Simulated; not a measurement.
# CsHgN3O6, r2SCAN: a self-consistent calculation at fixed positions

Program: an electronic-structure code (development build), plane waves with its own PAW datasets. The cell is a known structure type with other elements put in, then strained and with its atoms displaced. It was generated, and needn't be a real material.

## Input

Lengths are in Å, energies in eV and positions fractional. Keys for the starting density, mixing and convergence are left out.

```yaml
crystal:
  lattice:
    - [5.332869, 0.014766, 0.048446]
    - [0.014766, 5.169268, 0.049551]
    - [0.048446, 0.049551, 5.238748]
  atoms:
    - { symbol: Cs, position: [0.999385, 0.996658, 0.001067] }
    - { symbol: Hg, position: [0.50056, 0.498103, 0.496898] }
    - { symbol: "N", position: [0.99949, 0.504145, 0.501406] }
    - { symbol: "N", position: [0.512477, 0.006498, 0.490125] }
    - { symbol: "N", position: [0.502543, 0.494486, 0.999963] }
    - { symbol: O, position: [0.99447, 0.238417, 0.492838] }
    - { symbol: O, position: [0.989325, 0.751263, 0.495238] }
    - { symbol: O, position: [0.503311, 0.999862, 0.24047] }
    - { symbol: O, position: [0.49899, 0.004404, 0.760591] }
    - { symbol: O, position: [0.248722, 0.494018, 0.992235] }
    - { symbol: O, position: [0.749656, 0.502287, 0.995726] }
kpoints:
  mp_grid: { grid: [4, 4, 4], shift: [0.5, 0.0, 0.5] }
magnetization:
  spin_polarized: false
scf:
  occupations: { method: gaussian, width: 0.1699 }
  lower_state_search: "off"
hamiltonian:
  pseudopotentials: { kind: paw }
  xc: r2scan
basis:
  ecutwfc: 500
```

## Result

- Free energy: -24055.8257 eV per cell, -2186.8932 eV per atom (its zero depends on the PAW datasets)
- Energy extrapolated to zero smearing: -24055.7372 eV per cell
- Valence electrons: 80
- k-points at the start of the run: 32
- Spin: not polarised

Electrons near each atom are the smooth valence density's integral over a sphere (radii in Å: Cs 1.40, Hg 1.40, N 1.02, O 0.95). The spheres may overlap, only waves up to 11 Å⁻¹ are summed, and the values aren't ionic charges.

| Atom | Electrons |
|---|---|
| Cs 1 | 6.76 |
| Hg 2 | 18.58 |
| N 3 | 5.47 |
| N 4 | 5.29 |
| N 5 | 5.39 |
| O 6 | 5.63 |
| O 7 | 5.81 |
| O 8 | 5.75 |
| O 9 | 5.58 |
| O 10 | 5.67 |
| O 11 | 5.73 |

Long-wave Fourier components of the smooth valence density, as its integral over the cell times exp(-iG·r), in electrons:

| h k l | d, Å | Re | Im |
|---|---|---|---|
| 1 0 0 | 5.332 | -15.1 | 1.12 |
| 0 0 1 | 5.237 | -14.3 | -0.55 |
| 0 1 0 | 5.168 | -14.5 | -0.58 |
| 1 0 1 | 3.771 | 5.44 | -0.62 |
| 1 1 0 | 3.721 | 5.58 | 1.08 |
| 0 1 1 | 3.714 | 5.89 | -0.28 |
| 1 0 -1 | 3.703 | 4.74 | -0.96 |
| 1 -1 0 | 3.701 | 6.33 | -0.41 |
| 0 1 -1 | 3.644 | 5.63 | 0.45 |
| 1 1 1 | 3.072 | -1.49 | -0.69 |
| 1 -1 -1 | 3.024 | -1.41 | 0.04 |
| 1 -1 1 | 3.021 | -0.99 | -0.32 |
| 1 1 -1 | 2.996 | -1.28 | -0.29 |
| 2 0 0 | 2.666 | 29.4 | -0.04 |

This state isn't known to be the ground state.
